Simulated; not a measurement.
# Ti2O8Mn4, a composed functional: a self-consistent calculation at fixed positions

Program: an electronic-structure code (development build), plane waves with its own PAW datasets. The cell is a known structure type with other elements put in, at an estimated volume. It was generated, and needn't be a real material.

## Input

Lengths are in Å, energies in eV and positions fractional. Keys for the starting density, mixing and convergence are left out.

```yaml
crystal:
  lattice:
    - [0.0, 4.22572424, 4.22572424]
    - [4.22572424, 0.0, 4.22572424]
    - [4.22572424, 4.22572424, 0.0]
  atoms:
    - { symbol: Ti, position: [0.0, 0.0, 0.0] }
    - { symbol: Ti, position: [0.25, 0.25, 0.25] }
    - { symbol: O, position: [0.382, 0.382, 0.382] }
    - { symbol: O, position: [0.396, 0.868, 0.868] }
    - { symbol: O, position: [0.382, 0.382, 0.854] }
    - { symbol: O, position: [0.868, 0.396, 0.868] }
    - { symbol: O, position: [0.854, 0.382, 0.382] }
    - { symbol: O, position: [0.868, 0.868, 0.868] }
    - { symbol: O, position: [0.382, 0.854, 0.382] }
    - { symbol: O, position: [0.868, 0.868, 0.396] }
    - { symbol: Mn, position: [0.625, 0.625, 0.625] }
    - { symbol: Mn, position: [0.125, 0.625, 0.625] }
    - { symbol: Mn, position: [0.625, 0.625, 0.125] }
    - { symbol: Mn, position: [0.625, 0.125, 0.625] }
kpoints:
  mp_grid: { grid: [4, 4, 4], shift: [0.0, 0.0, 0.0] }
magnetization:
  spin_polarized: false
scf:
  occupations: { method: fermi_dirac }
  lower_state_search: "off"
hamiltonian:
  pseudopotentials: { kind: paw }
  xc:
    exchange: { pbe: { weight: 1.0, kappa: 0.678, mu: 0.1269 } }
    correlation: lda
basis:
  ecutwfc: 420
```

## Result

- Free energy: -25097.8628 eV per cell, -1792.7045 eV per atom (its zero depends on the PAW datasets)
- Energy extrapolated to zero smearing: -25097.5061 eV per cell
- Valence electrons: 132
- k-points at the start of the run: 8
- Spin: not polarised

Electrons near each atom are the smooth valence density's integral over a sphere (radii in Å: Ti 1.40, O 0.95, Mn 1.40). The spheres may overlap, only waves up to 11 Å⁻¹ are summed, and the values aren't ionic charges.

| Atom | Electrons |
|---|---|
| Ti 1 | 11.61 |
| Ti 2 | 11.61 |
| O 3 | 5.72 |
| O 4 | 5.72 |
| O 5 | 5.72 |
| O 6 | 5.72 |
| O 7 | 5.72 |
| O 8 | 5.72 |
| O 9 | 5.72 |
| O 10 | 5.72 |
| Mn 11 | 14.89 |
| Mn 12 | 14.89 |
| Mn 13 | 14.89 |
| Mn 14 | 14.89 |

Long-wave Fourier components of the smooth valence density, as its integral over the cell times exp(-iG·r), in electrons:

| h k l | d, Å | Re | Im |
|---|---|---|---|
| 0 0 1 | 4.879 | -10.6 | 10.6 |
| 0 1 0 | 4.879 | -10.6 | 10.6 |
| 1 0 0 | 4.879 | -10.6 | 10.6 |
| 1 1 1 | 4.879 | -10.6 | -10.6 |
| 0 1 -1 | 2.988 | 14.7 | 0.00 |
| 1 0 -1 | 2.988 | 14.7 | 0.00 |
| 1 1 2 | 2.988 | 14.7 | 0.00 |
| 1 2 1 | 2.988 | 14.7 | 0.00 |
| 1 -1 0 | 2.988 | 14.7 | 0.00 |
| 2 1 1 | 2.988 | 14.7 | 0.00 |
| 1 1 -1 | 2.548 | 19.1 | -19.1 |
| 1 2 0 | 2.548 | 19.1 | 19.1 |
| 2 1 0 | 2.548 | 19.1 | 19.1 |
| 2 2 1 | 2.548 | 19.1 | -19.1 |

This state isn't known to be the ground state.
